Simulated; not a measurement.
# K2OsBr6, PBE: a self-consistent calculation at fixed positions

Program: an electronic-structure code (development build), plane waves with its own PAW datasets. The cell is strained, with displaced atoms. It was generated, and needn't be a real material.

## Input

Lengths are in Å, energies in eV and positions fractional. Keys for the starting density, mixing and convergence are left out.

```yaml
crystal:
  lattice:
    - [-0.167988, 5.221719, 5.150917]
    - [4.928583, 0.013115, 4.969813]
    - [4.993426, 5.10546, -0.051728]
  atoms:
    - { symbol: K, position: [0.247702, 0.256745, 0.275323] }
    - { symbol: K, position: [0.731539, 0.727825, 0.759095] }
    - { symbol: Os, position: [0.028773, 0.963006, 0.036638] }
    - { symbol: Br, position: [0.67417, 0.261995, 0.295761] }
    - { symbol: Br, position: [0.23823, 0.737211, 0.251793] }
    - { symbol: Br, position: [0.253093, 0.753119, 0.750372] }
    - { symbol: Br, position: [0.763939, 0.212462, 0.762298] }
    - { symbol: Br, position: [0.239587, 0.223268, 0.78853] }
    - { symbol: Br, position: [0.773225, 0.761248, 0.267021] }
kpoints:
  mp_grid: { grid: [3, 3, 3], shift: [0.5, 0.5, 0.0] }
magnetization:
  spin_polarized: false
scf:
  occupations: { method: fermi_dirac }
  lower_state_search: "off"
hamiltonian:
  pseudopotentials: { kind: paw }
  xc: pbe
basis:
  ecutwfc: 420
```

## Result

- Free energy: -31165.3126 eV per cell, -3462.8125 eV per atom (its zero depends on the PAW datasets)
- Energy extrapolated to zero smearing: -31165.1574 eV per cell
- Valence electrons: 76
- k-points at the start of the run: 14
- Spin: not polarised

Electrons near each atom are the smooth valence density's integral over a sphere (radii in Å: K 1.40, Os 1.40, Br 1.40). The spheres may overlap, only waves up to 11 Å⁻¹ are summed, and the values aren't ionic charges.

| Atom | Electrons |
|---|---|
| K 1 | 7.81 |
| K 2 | 7.80 |
| Os 3 | 14.97 |
| Br 4 | 6.02 |
| Br 5 | 6.38 |
| Br 6 | 6.08 |
| Br 7 | 6.05 |
| Br 8 | 6.17 |
| Br 9 | 6.22 |

Long-wave Fourier components of the smooth valence density, as its integral over the cell times exp(-iG·r), in electrons:

| h k l | d, Å | Re | Im |
|---|---|---|---|
| 1 0 0 | 6.063 | 12.0 | -2.99 |
| 0 0 1 | 5.884 | 12.0 | -2.83 |
| 1 1 1 | 5.800 | 19.0 | -2.48 |
| 0 1 0 | 5.781 | 13.6 | 3.05 |
| 1 0 1 | 5.155 | 7.98 | -5.39 |
| 1 1 0 | 5.081 | 9.12 | 2.39 |
| 0 1 1 | 5.040 | 9.33 | 2.72 |
| 2 1 1 | 3.664 | 13.4 | -0.31 |
| 1 0 -1 | 3.663 | 15.6 | -0.87 |
| 1 -1 0 | 3.639 | 14.3 | -5.62 |
| 0 1 -1 | 3.575 | 13.6 | 4.07 |
| 1 1 2 | 3.570 | 12.7 | -7.47 |
| 1 2 1 | 3.499 | 13.9 | 3.96 |
| 2 0 1 | 3.150 | 7.03 | -6.11 |

This state isn't known to be the ground state.
